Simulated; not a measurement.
# O2Na5CuPd, a composed functional: a self-consistent calculation at fixed positions

Program: an electronic-structure code (development build), plane waves with its own PAW datasets. The cell is a known structure type with other elements put in, at an estimated volume. It was generated, and needn't be a real material.

## Input

Lengths are in Å, energies in eV and positions fractional. Keys for the starting density, mixing and convergence are left out.

```yaml
crystal:
  lattice:
    - [4.509407, 0.0, 0.0]
    - [0.0, 4.509407, 0.0]
    - [0.0, 0.0, 8.118816]
  atoms:
    - { symbol: O, position: [0.0, 0.0, 0.2198] }
    - { symbol: O, position: [0.0, 0.0, 0.7802] }
    - { symbol: Na, position: [0.5, 0.0, 0.2622] }
    - { symbol: Na, position: [0.0, 0.5, 0.2622] }
    - { symbol: Na, position: [0.5, 0.0, 0.7378] }
    - { symbol: Na, position: [0.0, 0.5, 0.7378] }
    - { symbol: Cu, position: [0.0, 0.0, 0.0] }
    - { symbol: Na, position: [0.0, 0.0, 0.5] }
    - { symbol: Pd, position: [0.5, 0.5, 0.5] }
kpoints:
  mp_grid: { grid: [3, 3, 1], shift: [0, 0, 0] }
magnetization:
  spin_polarized: false
scf:
  occupations: { method: fermi_dirac }
hamiltonian:
  pseudopotentials: { kind: paw }
  xc: { preset: r2scan0, exx: 0.134 }
basis:
  ecutwfc: 500
```

## Result

The hybrid ran on the mesh above. Its free energy and density were then corrected to a 4×4×3 mesh, by adding the change that an r2SCAN run showed between the two meshes.

- Free energy: -22196.3112 eV per cell, -2466.2568 eV per atom (its zero depends on the PAW datasets)
- Valence electrons: 94
- k-points at the start of the run: 3
- Spin: not polarised

Electrons near each atom are the smooth valence density's integral over a sphere (radii in Å: O 0.95, Na 1.40, Cu 1.40, Pd 1.40). The spheres may overlap, only waves up to 11 Å⁻¹ are summed, and the values aren't ionic charges.

| Atom | Electrons |
|---|---|
| O 1 | 5.72 |
| O 2 | 5.72 |
| Na 3 | 8.46 |
| Na 4 | 8.46 |
| Na 5 | 8.46 |
| Na 6 | 8.46 |
| Cu 7 | 19.32 |
| Na 8 | 8.43 |
| Pd 9 | 17.32 |

Long-wave Fourier components of the smooth valence density, as its integral over the cell times exp(-iG·r), in electrons:

| h k l | d, Å | Re | Im |
|---|---|---|---|
| 0 0 1 | 8.119 | -7.73 | 0.00 |
| 0 1 0 | 4.509 | 20.5 | 0.00 |
| 1 0 0 | 4.509 | 20.5 | 0.00 |
| 0 0 2 | 4.059 | -1.36 | 0.00 |
| 0 1 1 | 3.942 | 24.9 | 0.00 |
| 0 1 -1 | 3.942 | 24.9 | 0.00 |
| 1 0 1 | 3.942 | 24.9 | 0.00 |
| 1 0 -1 | 3.942 | 24.9 | 0.00 |
| 1 1 0 | 3.189 | 16.3 | 0.00 |
| 1 -1 0 | 3.189 | 16.3 | 0.00 |
| 0 1 2 | 3.017 | 0.77 | 0.00 |
| 0 1 -2 | 3.017 | 0.77 | 0.00 |
| 1 0 2 | 3.017 | 0.77 | 0.00 |
| 1 0 -2 | 3.017 | 0.77 | 0.00 |

This state isn't known to be the ground state.
